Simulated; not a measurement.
# Sm2P4Cu2, PBE: a self-consistent calculation at fixed positions

Program: an electronic-structure code (development build), plane waves with its own PAW datasets. The cell matches entry 1536027 of the Crystallography Open Database, at 0.982 times its volume per atom.

## Input

Lengths are in Å, energies in eV and positions fractional. Keys for the starting density, mixing and convergence are left out.

```yaml
crystal:
  lattice:
    - [0.0, 3.815796, 0.0]
    - [3.815796, 0.0, 0.0]
    - [1.907898, 1.907898, -9.656778]
  atoms:
    - { symbol: Sm, position: [0.117, 0.117, 0.766] }
    - { symbol: Sm, position: [0.883, 0.883, 0.234] }
    - { symbol: P, position: [0.342, 0.342, 0.316] }
    - { symbol: P, position: [0.658, 0.658, 0.684] }
    - { symbol: Cu, position: [0.75, 0.25, 0.5] }
    - { symbol: Cu, position: [0.25, 0.75, 0.5] }
    - { symbol: P, position: [0.5, 0.0, 0.0] }
    - { symbol: P, position: [0.0, 0.5, 0.0] }
kpoints:
  mp_grid: { grid: [5, 5, 2], shift: [0.0, 0.0, 0.0] }
magnetization:
  spin_polarized: false
scf:
  occupations: { method: fermi_dirac }
  lower_state_search: "off"
hamiltonian:
  pseudopotentials: { kind: paw }
  xc: pbe
basis:
  ecutwfc: 420
```

## Result

- Free energy: -32759.5895 eV per cell, -4094.9487 eV per atom (its zero depends on the PAW datasets)
- Energy extrapolated to zero smearing: -32758.8942 eV per cell
- Valence electrons: 90
- k-points at the start of the run: 18
- Spin: not polarised

Electrons near each atom are the smooth valence density's integral over a sphere (radii in Å: Sm 1.40, P 1.39, Cu 1.40). The spheres may overlap, only waves up to 11 Å⁻¹ are summed, and the values aren't ionic charges.

| Atom | Electrons |
|---|---|
| Sm 1 | 13.86 |
| Sm 2 | 13.86 |
| P 3 | 4.63 |
| P 4 | 4.63 |
| Cu 5 | 18.54 |
| Cu 6 | 18.54 |
| P 7 | 4.39 |
| P 8 | 4.39 |

Long-wave Fourier components of the smooth valence density, as its integral over the cell times exp(-iG·r), in electrons:

| h k l | d, Å | Re | Im |
|---|---|---|---|
| 0 0 1 | 9.657 | -28.5 | 0.00 |
| 0 0 2 | 4.828 | 12.0 | 0.00 |
| 0 1 0 | 3.743 | 12.6 | 0.00 |
| 0 1 1 | 3.743 | 12.6 | 0.00 |
| 1 0 0 | 3.743 | 12.6 | 0.00 |
| 1 0 1 | 3.743 | 12.6 | 0.00 |
| 0 1 2 | 3.283 | -6.90 | 0.00 |
| 0 1 -1 | 3.283 | -6.90 | 0.00 |
| 1 0 2 | 3.283 | -6.90 | 0.00 |
| 1 0 -1 | 3.283 | -6.90 | 0.00 |
| 0 0 3 | 3.219 | -27.7 | 0.00 |
| 0 1 3 | 2.715 | -14.0 | 0.00 |
| 0 1 -2 | 2.715 | -14.0 | 0.00 |
| 1 0 3 | 2.715 | -14.0 | 0.00 |

This state isn't known to be the ground state.
